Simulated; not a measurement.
# NNb4S8, a composed functional: a self-consistent calculation at fixed positions

Program: an electronic-structure code (development build), plane waves with its own PAW datasets. The cell is a known structure type with other elements put in, then strained and with its atoms displaced. It was generated, and needn't be a real material.

## Input

Lengths are in Å, energies in eV and positions fractional. Keys for the starting density, mixing and convergence are left out.

```yaml
crystal:
  lattice:
    - [-0.072199, 5.047105, 4.924093]
    - [5.015635, -0.048693, 4.900587]
    - [4.881892, 4.889857, 0.08505]
  atoms:
    - { symbol: "N", position: [0.002014, 0.996034, 0.995433] }
    - { symbol: Nb, position: [0.605046, 0.600729, 0.605753] }
    - { symbol: Nb, position: [0.176745, 0.598585, 0.614742] }
    - { symbol: Nb, position: [0.603411, 0.606784, 0.182452] }
    - { symbol: Nb, position: [0.603919, 0.184458, 0.605172] }
    - { symbol: S, position: [0.367058, 0.366662, 0.372914] }
    - { symbol: S, position: [0.90285, 0.362588, 0.373308] }
    - { symbol: S, position: [0.366467, 0.361181, 0.904499] }
    - { symbol: S, position: [0.356278, 0.904287, 0.370149] }
    - { symbol: S, position: [0.868424, 0.867335, 0.866471] }
    - { symbol: S, position: [0.404471, 0.867506, 0.861777] }
    - { symbol: S, position: [0.864378, 0.866343, 0.404427] }
    - { symbol: S, position: [0.86519, 0.399453, 0.864624] }
kpoints:
  mp_grid: { grid: [3, 3, 3], shift: [0.0, 0.0, 0.0] }
magnetization:
  spin_polarized: false
scf:
  occupations: { method: fermi_dirac }
  lower_state_search: "off"
hamiltonian:
  pseudopotentials: { kind: paw }
  xc: { exchange: r2scan, correlation: pbe }
basis:
  ecutwfc: 500
```

## Result

- Free energy: -25892.9675 eV per cell, -1991.7667 eV per atom (its zero depends on the PAW datasets)
- Energy extrapolated to zero smearing: -25892.8578 eV per cell
- Valence electrons: 105
- k-points at the start of the run: 14
- Spin: not polarised

Electrons near each atom are the smooth valence density's integral over a sphere (radii in Å: N 1.02, Nb 1.40, S 1.32). The spheres may overlap, only waves up to 11 Å⁻¹ are summed, and the values aren't ionic charges.

| Atom | Electrons |
|---|---|
| N 1 | 4.26 |
| Nb 2 | 11.47 |
| Nb 3 | 11.46 |
| Nb 4 | 11.45 |
| Nb 5 | 11.52 |
| S 6 | 5.64 |
| S 7 | 5.55 |
| S 8 | 5.60 |
| S 9 | 5.51 |
| S 10 | 5.33 |
| S 11 | 5.34 |
| S 12 | 5.30 |
| S 13 | 5.35 |

Long-wave Fourier components of the smooth valence density, as its integral over the cell times exp(-iG·r), in electrons:

| h k l | d, Å | Re | Im |
|---|---|---|---|
| 1 0 0 | 5.808 | -16.0 | 9.61 |
| 0 1 0 | 5.771 | -16.5 | 8.97 |
| 1 1 1 | 5.701 | -16.3 | -9.83 |
| 0 0 1 | 5.570 | -16.2 | 10.7 |
| 1 0 1 | 4.989 | 9.87 | 0.13 |
| 0 1 1 | 4.981 | 10.4 | 0.34 |
| 1 1 0 | 4.869 | 9.64 | 0.21 |
| 1 -1 0 | 3.600 | 5.98 | -0.52 |
| 2 1 1 | 3.524 | 5.62 | 0.60 |
| 1 2 1 | 3.505 | 5.86 | 0.60 |
| 1 0 -1 | 3.459 | 5.40 | -0.58 |
| 1 1 2 | 3.454 | 5.73 | 0.19 |
| 0 1 -1 | 3.446 | 5.64 | 1.15 |
| 2 0 1 | 3.051 | 10.0 | 9.58 |

This state isn't known to be the ground state.
